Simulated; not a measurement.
# Sc2B2, PBE: a self-consistent calculation at fixed positions

Program: an electronic-structure code (development build), plane waves with its own PAW datasets. The cell is a known structure type with other elements put in, at an estimated volume. It was generated, and needn't be a real material.

## Input

Lengths are in Å, energies in eV and positions fractional. Keys for the starting density, mixing and convergence are left out.

```yaml
crystal:
  lattice:
    - [3.433357, 0.0, 0.0]
    - [1.716678, -4.541025, 0.0]
    - [0.0, 0.0, -3.295939]
  atoms:
    - { symbol: Sc, position: [0.146, 0.708, 0.75] }
    - { symbol: Sc, position: [0.854, 0.292, 0.25] }
    - { symbol: B, position: [0.444, 0.112, 0.75] }
    - { symbol: B, position: [0.556, 0.888, 0.25] }
kpoints:
  mp_grid: { grid: [6, 4, 6], shift: [0.0, 0.0, 0.5] }
magnetization:
  spin_polarized: false
scf:
  occupations: { method: fermi_dirac }
  lower_state_search: "off"
hamiltonian:
  pseudopotentials: { kind: paw }
  xc: pbe
basis:
  ecutwfc: 420
```

## Result

- Free energy: -4585.3445 eV per cell, -1146.3361 eV per atom (its zero depends on the PAW datasets)
- Energy extrapolated to zero smearing: -4585.3055 eV per cell
- Valence electrons: 28
- k-points at the start of the run: 42
- Spin: not polarised

Electrons near each atom are the smooth valence density's integral over a sphere (radii in Å: Sc 1.40, B 1.15). The spheres may overlap, only waves up to 11 Å⁻¹ are summed, and the values aren't ionic charges.

| Atom | Electrons |
|---|---|
| Sc 1 | 9.80 |
| Sc 2 | 9.80 |
| B 3 | 2.89 |
| B 4 | 2.89 |

Long-wave Fourier components of the smooth valence density, as its integral over the cell times exp(-iG·r), in electrons:

| h k l | d, Å | Re | Im |
|---|---|---|---|
| 0 1 0 | 4.541 | -0.94 | 0.00 |
| 1 0 0 | 3.212 | 5.28 | 0.00 |
| 1 1 0 | 3.212 | 5.28 | 0.00 |
| 0 1 1 | 2.667 | -9.39 | 0.00 |
| 0 1 -1 | 2.667 | 9.39 | 0.00 |
| 1 0 1 | 2.300 | 8.33 | 0.00 |
| 1 0 -1 | 2.300 | -8.33 | 0.00 |
| 1 1 1 | 2.300 | -8.33 | 0.00 |
| 1 1 -1 | 2.300 | 8.33 | 0.00 |
| 1 2 0 | 2.271 | -9.56 | 0.00 |
| 1 -1 0 | 2.271 | -9.56 | 0.00 |
| 0 2 0 | 2.271 | -8.27 | 0.00 |
| 1 2 1 | 1.870 | -3.29 | 0.00 |
| 1 2 -1 | 1.870 | 3.29 | 0.00 |

This state isn't known to be the ground state.
